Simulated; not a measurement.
# Os2H6, PBEsol: a self-consistent calculation at fixed positions

Program: an electronic-structure code (development build), plane waves with its own PAW datasets. The cell is a known structure type with other elements put in, at an estimated volume. It was generated, and needn't be a real material.

## Input

Lengths are in Å, energies in eV and positions fractional. Keys for the starting density, mixing and convergence are left out.

```yaml
crystal:
  lattice:
    - [2.21194298, 3.83119062, 0.0]
    - [-2.21194298, 3.83119062, 0.0]
    - [0.0, -2.55412641, 3.91209565]
  atoms:
    - { symbol: Os, position: [0.0, 0.0, 0.0], spin: 2, spin_axis: [0.0, -0.54668, 0.83734] }
    - { symbol: Os, position: [0.5, 0.5, 0.5], spin: -2, spin_axis: [0.0, -0.54668, 0.83734] }
    - { symbol: H, position: [0.878, 0.622, 0.75] }
    - { symbol: H, position: [0.25, 0.878, 0.75] }
    - { symbol: H, position: [0.622, 0.25, 0.75] }
    - { symbol: H, position: [0.122, 0.378, 0.25] }
    - { symbol: H, position: [0.75, 0.122, 0.25] }
    - { symbol: H, position: [0.378, 0.75, 0.25] }
kpoints:
  mp_grid: { grid: [5, 5, 5], shift: [0.0, 0.0, 0.5] }
magnetization:
  noncollinear: true
  spin_orbit: false
scf:
  occupations: { method: cold, width: 0.0243 }
hamiltonian:
  pseudopotentials: { kind: paw }
  xc: pbesol
basis:
  ecutwfc: 420
```

## Result

- Free energy: -22591.2443 eV per cell, -2823.9055 eV per atom (its zero depends on the PAW datasets)
- Energy extrapolated to zero smearing: -22591.2442 eV per cell
- Valence electrons: 38
- k-points at the start of the run: 125 (the crystal's symmetry wasn't imposed)
- Spin: spinor wavefunctions
- Total spin moment of the cell: about (0.0, 0.3, -0.5) μB

Electrons near each atom are the smooth valence density's integral over a sphere (radii in Å: Os 1.40, H 0.66). The spheres may overlap, only waves up to 11 Å⁻¹ are summed, and the values aren't ionic charges. The spin moments are the program's own, under a smooth weight round each atom that overlaps its neighbours', so an atom can show some of a neighbour's spin and they needn't add up to the total.

| Atom | Electrons | Spin moment (x, y, z), μB |
|---|---|---|
| Os 1 | 14.99 | 0.00, 0.12, -0.18 |
| Os 2 | 14.99 | 0.00, 0.12, -0.18 |
| H 3 | 0.76 | 0.00, 0.04, -0.06 |
| H 4 | 0.76 | 0.00, 0.04, -0.06 |
| H 5 | 0.76 | 0.00, 0.04, -0.06 |
| H 6 | 0.76 | 0.00, 0.04, -0.06 |
| H 7 | 0.76 | 0.00, 0.04, -0.06 |
| H 8 | 0.76 | 0.00, 0.04, -0.06 |

Long-wave Fourier components of the smooth valence density, as its integral over the cell times exp(-iG·r), in electrons:

| h k l | d, Å | Re | Im |
|---|---|---|---|
| 0 1 -1 | 3.208 | 19.7 | 0.00 |
| 1 0 -1 | 3.208 | 19.7 | 0.00 |
| 1 1 0 | 3.208 | 19.7 | 0.00 |
| 0 1 1 | 2.329 | 12.7 | 0.00 |
| 1 0 1 | 2.329 | 12.7 | 0.00 |
| 1 1 -2 | 2.329 | 12.7 | 0.00 |
| 1 -1 0 | 2.212 | 10.7 | 0.00 |
| 1 2 -1 | 2.212 | 10.7 | 0.00 |
| 2 1 -1 | 2.212 | 10.7 | 0.00 |
| 0 0 2 | 1.956 | 7.40 | 0.00 |
| 1 -1 1 | 1.925 | 1.90 | 0.00 |
| 1 -1 -1 | 1.925 | -1.90 | 0.00 |
| 1 2 0 | 1.925 | 1.90 | 0.00 |
| 2 1 0 | 1.925 | -1.90 | 0.00 |

This state isn't known to be the ground state.
